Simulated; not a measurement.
# Ni4Er2Si4, PBE: a self-consistent calculation at fixed positions

Program: an electronic-structure code (development build), plane waves with its own PAW datasets. The cell is a known structure type with other elements put in, at an estimated volume. It was generated, and needn't be a real material.

## Input

Lengths are in Å, energies in eV and positions fractional. Keys for the starting density, mixing and convergence are left out.

```yaml
crystal:
  lattice:
    - [0.0, 7.7570077, 0.0]
    - [3.87850385, 0.0, 0.0]
    - [1.93925192, 1.93925192, -5.09180369]
  atoms:
    - { symbol: Ni, position: [0.375, 0.25, 0.5] }
    - { symbol: Ni, position: [0.875, 0.25, 0.5] }
    - { symbol: Ni, position: [0.125, 0.75, 0.5] }
    - { symbol: Ni, position: [0.625, 0.75, 0.5] }
    - { symbol: Er, position: [0.0, 0.0, 0.0] }
    - { symbol: Er, position: [0.5, 0.0, 0.0] }
    - { symbol: Si, position: [0.189, 0.378, 0.244] }
    - { symbol: Si, position: [0.689, 0.378, 0.244] }
    - { symbol: Si, position: [0.311, 0.622, 0.756] }
    - { symbol: Si, position: [0.811, 0.622, 0.756] }
kpoints:
  mp_grid: { grid: [3, 5, 4], shift: [0.0, 0.5, 0.5] }
magnetization:
  spin_polarized: true
scf:
  occupations: { method: fermi_dirac, width: 0.066 }
hamiltonian:
  pseudopotentials: { kind: paw }
  xc: pbe
basis:
  ecutwfc: 420
```

## Result

- Free energy: -50084.3276 eV per cell, -5008.4328 eV per atom (its zero depends on the PAW datasets)
- Energy extrapolated to zero smearing: -50084.2226 eV per cell
- Valence electrons: 132
- k-points at the start of the run: 30
- Spin: collinear
- Total spin moment of the cell: about 5.3 μB

Electrons near each atom are the smooth valence density's integral over a sphere (radii in Å: Ni 1.38, Er 1.40, Si 1.40). The spheres may overlap, only waves up to 11 Å⁻¹ are summed, and the values aren't ionic charges. The spin moments are the program's own, from other spheres that don't overlap.

| Atom | Electrons | Spin moment, μB |
|---|---|---|
| Ni 1 | 17.91 | 0.02 |
| Ni 2 | 17.91 | 0.02 |
| Ni 3 | 17.91 | 0.02 |
| Ni 4 | 17.91 | 0.02 |
| Er 5 | 19.98 | 2.64 |
| Er 6 | 19.98 | 2.64 |
| Si 7 | 3.68 | 0.00 |
| Si 8 | 3.68 | 0.00 |
| Si 9 | 3.68 | 0.00 |
| Si 10 | 3.68 | 0.00 |

Long-wave Fourier components of the smooth valence density, as its integral over the cell times exp(-iG·r), in electrons:

| h k l | d, Å | Re | Im |
|---|---|---|---|
| 0 0 1 | 5.092 | -27.3 | 0.00 |
| 2 0 0 | 3.624 | 27.4 | 0.00 |
| 0 1 0 | 3.624 | 27.4 | 0.00 |
| 0 1 1 | 3.624 | 27.4 | 0.00 |
| 2 0 1 | 3.624 | 27.4 | 0.00 |
| 2 1 1 | 2.743 | -21.7 | 0.00 |
| 2 -1 0 | 2.743 | -21.7 | 0.00 |
| 2 0 -1 | 2.554 | 27.3 | 0.00 |
| 0 1 2 | 2.554 | 27.3 | 0.00 |
| 0 1 -1 | 2.554 | 27.3 | 0.00 |
| 2 0 2 | 2.554 | 27.3 | 0.00 |
| 0 0 2 | 2.546 | 72.9 | 0.00 |
| 2 1 0 | 2.415 | 72.6 | 0.00 |
| 2 -1 -1 | 2.415 | 72.6 | 0.00 |

This state isn't known to be the ground state. An open f shell has many self-consistent states, and a run often ends in a higher one.
